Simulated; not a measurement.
# Ba4As4Zn2, PBE: a self-consistent calculation at fixed positions

Program: an electronic-structure code (development build), plane waves with its own PAW datasets. The cell is strained, with displaced atoms. It was generated, and needn't be a real material.

## Input

Lengths are in Å, energies in eV and positions fractional. Keys for the starting density, mixing and convergence are left out.

```yaml
crystal:
  lattice:
    - [-0.11305, 0.076927, 6.501031]
    - [6.851383, -3.517118, 3.094281]
    - [6.674053, 2.95143, -3.325859]
  atoms:
    - { symbol: Ba, position: [0.286814, 0.065734, 0.650431] }
    - { symbol: Ba, position: [0.693926, 0.948196, 0.329242] }
    - { symbol: Ba, position: [0.183702, 0.671213, 0.055163] }
    - { symbol: Ba, position: [0.798319, 0.346131, 0.935351] }
    - { symbol: As, position: [0.284076, 0.816189, 0.410787] }
    - { symbol: As, position: [0.707744, 0.189561, 0.595293] }
    - { symbol: As, position: [0.212815, 0.390479, 0.827758] }
    - { symbol: As, position: [0.792005, 0.605663, 0.193409] }
    - { symbol: Zn, position: [0.243429, 0.497133, 0.512124] }
    - { symbol: Zn, position: [0.748362, 0.501242, 0.489866] }
kpoints:
  mp_grid: { grid: [4, 3, 3], shift: [0.0, 0.5, 0.5] }
magnetization:
  spin_polarized: false
scf:
  occupations: { method: fermi_dirac, width: 0.0161 }
  lower_state_search: "off"
hamiltonian:
  pseudopotentials: { kind: paw }
  xc: pbe
basis:
  ecutwfc: 420
```

## Result

- Free energy: -49869.7384 eV per cell, -4986.9738 eV per atom (its zero depends on the PAW datasets)
- Energy extrapolated to zero smearing: -49869.7384 eV per cell
- Valence electrons: 124
- k-points at the start of the run: 19
- Spin: not polarised

Electrons near each atom are the smooth valence density's integral over a sphere (radii in Å: Ba 1.40, As 1.40, Zn 1.40). The spheres may overlap, only waves up to 11 Å⁻¹ are summed, and the values aren't ionic charges.

| Atom | Electrons |
|---|---|
| Ba 1 | 7.41 |
| Ba 2 | 7.41 |
| Ba 3 | 7.41 |
| Ba 4 | 7.42 |
| As 5 | 14.09 |
| As 6 | 14.11 |
| As 7 | 14.19 |
| As 8 | 14.22 |
| Zn 9 | 11.42 |
| Zn 10 | 11.43 |

Long-wave Fourier components of the smooth valence density, as the integral over the cell of the density times exp(-iG·r), in electrons:

| h k l | d, Å | Re | Im |
|---|---|---|---|
| 0 1 1 | 6.741 | 28.4 | -0.62 |
| 0 1 0 | 6.082 | -26.3 | -0.75 |
| 1 0 -1 | 5.930 | -3.01 | 0.03 |
| 1 1 0 | 5.779 | -0.44 | 0.09 |
| 0 0 1 | 5.687 | -27.1 | -0.26 |
| 1 0 0 | 4.656 | 1.25 | -0.21 |
| 1 1 -1 | 4.555 | -1.91 | 0.29 |
| 1 -1 -1 | 3.992 | 27.6 | 1.14 |
| 0 2 1 | 3.858 | -20.3 | -0.01 |
| 1 2 0 | 3.840 | 26.0 | 0.79 |
| 1 -1 -2 | 3.754 | -5.51 | -0.73 |
| 1 0 -2 | 3.712 | -22.0 | -4.40 |
| 1 1 1 | 3.688 | -26.1 | 2.66 |
| 1 2 1 | 3.640 | -0.73 | 0.30 |

This state isn't known to be the ground state.
